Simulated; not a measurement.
# Cu4La4Mg2, PBE: a self-consistent calculation at fixed positions

Program: an electronic-structure code (development build), plane waves with its own PAW datasets. The cell is strained, with displaced atoms. It was generated, and needn't be a real material.

## Input

Lengths are in Å, energies in eV and positions fractional. Keys for the starting density, mixing and convergence are left out.

```yaml
crystal:
  lattice:
    - [7.453868, -0.157978, 0.126448]
    - [-0.157978, 7.486021, 0.004811]
    - [0.063267, 0.002407, 3.982221]
  atoms:
    - { symbol: Cu, position: [0.385984, 0.870487, 0.971245] }
    - { symbol: Cu, position: [0.135134, 0.395975, 0.993127] }
    - { symbol: Cu, position: [0.627245, 0.104949, 0.007299] }
    - { symbol: Cu, position: [0.869813, 0.624637, 0.968101] }
    - { symbol: La, position: [0.171121, 0.674747, 0.51312] }
    - { symbol: La, position: [0.348347, 0.162033, 0.502994] }
    - { symbol: La, position: [0.806068, 0.326068, 0.502462] }
    - { symbol: La, position: [0.668134, 0.827119, 0.520698] }
    - { symbol: Mg, position: [0.999103, 0.022182, 0.995172] }
    - { symbol: Mg, position: [0.478038, 0.49651, 0.017954] }
kpoints:
  mp_grid: { grid: [3, 3, 5], shift: [0.5, 0.5, 0.0] }
magnetization:
  spin_polarized: false
scf:
  occupations: { method: fermi_dirac }
  lower_state_search: "off"
hamiltonian:
  pseudopotentials: { kind: paw }
  xc: pbe
basis:
  ecutwfc: 420
```

## Result

- Free energy: -55349.7324 eV per cell, -5534.9732 eV per atom (its zero depends on the PAW datasets)
- Energy extrapolated to zero smearing: -55349.5791 eV per cell
- Valence electrons: 140
- k-points at the start of the run: 23
- Spin: not polarised

Electrons near each atom are the smooth valence density's integral over a sphere (radii in Å: Cu 1.40, La 1.40, Mg 1.40). The spheres may overlap, only waves up to 11 Å⁻¹ are summed, and the values aren't ionic charges.

| Atom | Electrons |
|---|---|
| Cu 1 | 18.68 |
| Cu 2 | 18.54 |
| Cu 3 | 18.72 |
| Cu 4 | 18.54 |
| La 5 | 8.30 |
| La 6 | 8.32 |
| La 7 | 8.30 |
| La 8 | 8.32 |
| Mg 9 | 8.95 |
| Mg 10 | 9.04 |

Long-wave Fourier components of the smooth valence density, as its integral over the cell times exp(-iG·r), in electrons:

| h k l | d, Å | Re | Im |
|---|---|---|---|
| 0 1 0 | 7.481 | 0.13 | 2.68 |
| 1 0 0 | 7.446 | -4.15 | 0.53 |
| 1 -1 0 | 5.393 | -26.0 | 4.61 |
| 1 1 0 | 5.169 | -25.3 | 3.82 |
| 0 0 1 | 3.981 | 56.4 | 6.96 |
| 0 2 0 | 3.740 | 10.6 | -2.23 |
| 2 0 0 | 3.723 | 2.14 | 1.60 |
| 1 0 1 | 3.559 | -0.02 | 0.87 |
| 0 1 1 | 3.517 | -5.85 | 1.39 |
| 0 1 -1 | 3.511 | 4.29 | 1.71 |
| 1 0 -1 | 3.463 | -0.59 | -2.86 |
| 1 -2 0 | 3.401 | -28.2 | 2.88 |
| 2 -1 0 | 3.391 | 31.0 | -2.68 |
| 1 2 0 | 3.287 | 29.8 | -5.55 |

This state isn't known to be the ground state.
